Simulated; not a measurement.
# Sb8Yb2Rh2, RPBE: a self-consistent calculation at fixed positions

Program: an electronic-structure code (development build), plane waves with its own PAW datasets. The cell is a slab in vacuum. It was generated, and needn't be a real material.

## Input

Lengths are in Å, energies in eV and positions fractional. Keys for the starting density, mixing and convergence are left out.

```yaml
crystal:
  lattice:
    - [11.56112, 0.0, 0.0]
    - [-0.78017, 4.439254, 0.0]
    - [0.0, 0.0, 21.76237662]
  atoms:
    - { symbol: Sb, position: [0.259575, 0.580797, 0.53840792] }
    - { symbol: Sb, position: [0.034597, 0.539217, 0.39058234] }
    - { symbol: Sb, position: [0.073733, 0.044443, 0.50001193] }
    - { symbol: Sb, position: [0.420459, 0.15272, 0.55784136] }
    - { symbol: Yb, position: [0.296706, 0.121597, 0.39151895] }
    - { symbol: Yb, position: [0.783293, 0.873002, 0.39185761] }
    - { symbol: Sb, position: [0.041632, 0.562413, 0.60941766] }
    - { symbol: Sb, position: [0.642521, 0.801389, 0.55449935] }
    - { symbol: Sb, position: [0.491631, 0.691576, 0.44304559] }
    - { symbol: Sb, position: [0.859431, 0.354682, 0.512026] }
    - { symbol: Rh, position: [0.876826, 0.88891, 0.59344105] }
    - { symbol: Rh, position: [0.642001, 0.335993, 0.47200771] }
kpoints:
  mp_grid: { grid: [2, 4, 1], shift: [0.5, 0.0, 0.0] }
magnetization:
  spin_polarized: false
scf:
  occupations: { method: gaussian, width: 0.0851 }
  lower_state_search: "off"
hamiltonian:
  pseudopotentials: { kind: paw }
  xc: rpbe
efield:
  axis: 3
  dipole_correction: true
basis:
  ecutwfc: 420
```

## Result

- Free energy: -92379.4650 eV per cell, -7698.2888 eV per atom (its zero depends on the PAW datasets)
- Energy extrapolated to zero smearing: -92379.4527 eV per cell
- Valence electrons: 202
- k-points at the start of the run: 4
- Spin: not polarised

Electrons near each atom are the smooth valence density's integral over a sphere (radii in Å: Sb 1.40, Yb 1.40, Rh 1.40). The spheres may overlap, only waves up to 11 Å⁻¹ are summed, and the values aren't ionic charges.

| Atom | Electrons |
|---|---|
| Sb 1 | 13.06 |
| Sb 2 | 12.95 |
| Sb 3 | 12.95 |
| Sb 4 | 12.95 |
| Yb 5 | 21.91 |
| Yb 6 | 21.92 |
| Sb 7 | 13.02 |
| Sb 8 | 13.00 |
| Sb 9 | 13.07 |
| Sb 10 | 13.06 |
| Rh 11 | 16.09 |
| Rh 12 | 16.20 |

Long-wave Fourier components of the smooth valence density, as its integral over the cell times exp(-iG·r), in electrons:

| h k l | d, Å | Re | Im |
|---|---|---|---|
| 0 0 1 | 21.762 | -176 | -13.7 |
| 1 0 0 | 11.387 | 12.6 | 11.9 |
| 0 0 2 | 10.881 | 110 | 17.8 |
| 1 0 1 | 10.089 | -9.53 | -4.14 |
| 1 0 -1 | 10.089 | -4.53 | -18.7 |
| 1 0 2 | 7.867 | -2.97 | -2.06 |
| 1 0 -2 | 7.867 | -9.16 | 21.8 |
| 0 0 3 | 7.254 | -34.1 | -8.62 |
| 1 0 3 | 6.118 | 17.0 | 5.27 |
| 1 0 -3 | 6.118 | 18.9 | -19.9 |
| 2 0 0 | 5.693 | -7.66 | 12.2 |
| 2 0 1 | 5.508 | 7.46 | 9.11 |
| 2 0 -1 | 5.508 | 3.54 | -25.0 |
| 0 0 4 | 5.441 | -23.2 | -9.72 |

This state isn't known to be the ground state.
